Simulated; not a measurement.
# C2H5, r2SCAN: a self-consistent calculation at fixed positions

Program: an electronic-structure code (development build), plane waves with its own PAW datasets. The system is an isolated atom, molecule or cluster in a periodic box.

## Input

Lengths are in Å, energies in eV and positions fractional. Keys for the starting density, mixing and convergence are left out.

```yaml
crystal:
  lattice:
    - [11.900683, 0.0, 0.0]
    - [0.0, 11.6746, 0.0]
    - [0.0, 0.0, 11.732367]
  atoms:
    - { symbol: C, position: [0.440988215, 0.538080448, 0.520194185], spin: 1.0 }
    - { symbol: C, position: [0.556088521, 0.501376731, 0.463715258] }
    - { symbol: H, position: [0.457524343, 0.586295001, 0.600232562] }
    - { symbol: H, position: [0.388345754, 0.463132605, 0.539646102] }
    - { symbol: H, position: [0.611654246, 0.487934395, 0.531312188] }
    - { symbol: H, position: [0.538201226, 0.413704999, 0.424230937] }
    - { symbol: H, position: [0.573464066, 0.559190975, 0.399767438] }
kpoints:
  mp_grid: { grid: [1, 1, 1], shift: [0.0, 0.0, 0.0] }
magnetization:
  spin_polarized: true
scf:
  occupations: { method: gaussian, width: 0.097 }
hamiltonian:
  pseudopotentials: { kind: paw }
  xc: r2scan
basis:
  ecutwfc: 500
```

## Result

- Free energy: -581.8833 eV per cell, -83.1262 eV per atom (its zero depends on the PAW datasets)
- Energy extrapolated to zero smearing: -581.8833 eV per cell
- Valence electrons: 13
- k-points at the start of the run: 1
- Spin: collinear
- Total spin moment of the cell: about 1.0 μB

Electrons near each atom are the smooth valence density's integral over a sphere (radii in Å: C 1.06, H 0.66). The spheres may overlap, only waves up to 11 Å⁻¹ are summed, and the values aren't ionic charges. The spin moments are the program's own, from other spheres that don't overlap.

| Atom | Electrons | Spin moment, μB |
|---|---|---|
| C 1 | 4.12 | 0.19 |
| C 2 | 4.62 | 0.00 |
| H 3 | 0.86 | 0.00 |
| H 4 | 0.87 | 0.00 |
| H 5 | 0.93 | 0.01 |
| H 6 | 0.82 | 0.00 |
| H 7 | 0.95 | 0.01 |

Long-wave Fourier components of the smooth valence density, as its integral over the cell times exp(-iG·r), in electrons:

| h k l | d, Å | Re | Im |
|---|---|---|---|
| 1 0 0 | 11.901 | -11.4 | 0.30 |
| 0 0 1 | 11.732 | -11.9 | -0.43 |
| 0 1 0 | 11.675 | -12.1 | 1.04 |
| 1 0 1 | 8.355 | 11.5 | 0.20 |
| 1 0 -1 | 8.355 | 9.51 | -0.66 |
| 1 1 0 | 8.334 | 11.0 | -1.28 |
| 1 -1 0 | 8.334 | 10.3 | 0.63 |
| 0 1 1 | 8.275 | 10.8 | -0.49 |
| 0 1 -1 | 8.275 | 11.5 | -1.33 |
| 1 1 1 | 6.794 | -10.7 | 0.79 |
| 1 1 -1 | 6.794 | -9.54 | 1.40 |
| 1 -1 1 | 6.794 | -10.7 | -1.11 |
| 1 -1 -1 | 6.794 | -8.21 | -0.04 |
| 2 0 0 | 5.950 | 7.58 | -0.54 |

This state isn't known to be the ground state.
